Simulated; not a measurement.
# K2TiF6, PBEsol +U: a self-consistent calculation at fixed positions

Program: an electronic-structure code (development build), plane waves with its own PAW datasets. The cell is strained, with displaced atoms. It was generated, and needn't be a real material.

## Input

Lengths are in Å, energies in eV and positions fractional. Keys for the starting density, mixing and convergence are left out.

```yaml
crystal:
  lattice:
    - [2.955945, 5.050796, 0.004212]
    - [-2.913339, 5.026198, 0.024183]
    - [-0.016239, 0.01333, 4.729044]
  atoms:
    - { symbol: K, position: [0.332597, 0.340428, 0.686978], spin: 0.0 }
    - { symbol: K, position: [0.658018, 0.661288, 0.313892], spin: 0.0 }
    - { symbol: Ti, position: [0.017477, 0.994056, 0.997831], spin: 1.0 }
    - { symbol: F, position: [0.16353, 0.147437, 0.232986], spin: 0.0 }
    - { symbol: F, position: [0.693533, 0.146913, 0.234279], spin: 0.0 }
    - { symbol: F, position: [0.144763, 0.709768, 0.229214], spin: 0.0 }
    - { symbol: F, position: [0.30452, 0.843402, 0.784794], spin: 0.0 }
    - { symbol: F, position: [0.848036, 0.84228, 0.788294], spin: 0.0 }
    - { symbol: F, position: [0.839048, 0.316438, 0.778831], spin: 0.0 }
kpoints:
  mp_grid: { grid: [4, 4, 4], shift: [0.0, 0.5, 0.0] }
magnetization:
  spin_polarized: true
scf:
  occupations: { method: fermi_dirac }
  lower_state_search: "off"
hamiltonian:
  pseudopotentials: { kind: paw }
  xc: pbesol
  hubbard:
    projectors: all-electron-ortho-atomic
    sites: [{ species: Ti, l: d, u_eff: 6.29 }]
basis:
  ecutwfc: 420
```

## Result

- Free energy: -10316.0157 eV per cell, -1146.2240 eV per atom (its zero depends on the PAW datasets)
- Energy extrapolated to zero smearing: -10316.0157 eV per cell
- Valence electrons: 72
- k-points at the start of the run: 32
- Spin: collinear, with every site's spin moment under 0.01 μB

Electrons near each atom are the smooth valence density's integral over a sphere (radii in Å: K 1.40, Ti 1.40, F 0.96). The spheres may overlap, only waves up to 11 Å⁻¹ are summed, and the values aren't ionic charges.

| Atom | Electrons |
|---|---|
| K 1 | 7.80 |
| K 2 | 7.80 |
| Ti 3 | 12.41 |
| F 4 | 6.72 |
| F 5 | 6.70 |
| F 6 | 6.75 |
| F 7 | 6.76 |
| F 8 | 6.72 |
| F 9 | 6.71 |

Eigenvalues of the Hubbard occupation matrices (spin up; spin down):

- Ti 3 3d: 0.14 0.14 0.14 0.26 0.26; 0.14 0.14 0.14 0.26 0.26

Long-wave Fourier components of the smooth valence density, as its integral over the cell times exp(-iG·r), in electrons:

| h k l | d, Å | Re | Im |
|---|---|---|---|
| 1 0 0 | 5.090 | 12.2 | -1.03 |
| 0 1 0 | 5.053 | 12.7 | 1.14 |
| 1 1 0 | 5.038 | 13.3 | -0.72 |
| 0 0 1 | 4.729 | 10.1 | -0.23 |
| 1 0 -1 | 3.470 | 10.8 | -0.85 |
| 0 1 1 | 3.468 | 12.4 | -0.32 |
| 1 0 1 | 3.459 | 12.1 | -0.28 |
| 1 1 1 | 3.458 | 9.84 | -0.66 |
| 1 1 -1 | 3.438 | 12.1 | -0.47 |
| 0 1 -1 | 3.438 | 10.7 | 2.91 |
| 1 -1 0 | 2.934 | 6.65 | -2.56 |
| 2 1 0 | 2.926 | 6.27 | -0.53 |
| 1 2 0 | 2.905 | 6.53 | 1.56 |
| 2 0 0 | 2.545 | -12.9 | -1.74 |

This state isn't known to be the ground state.
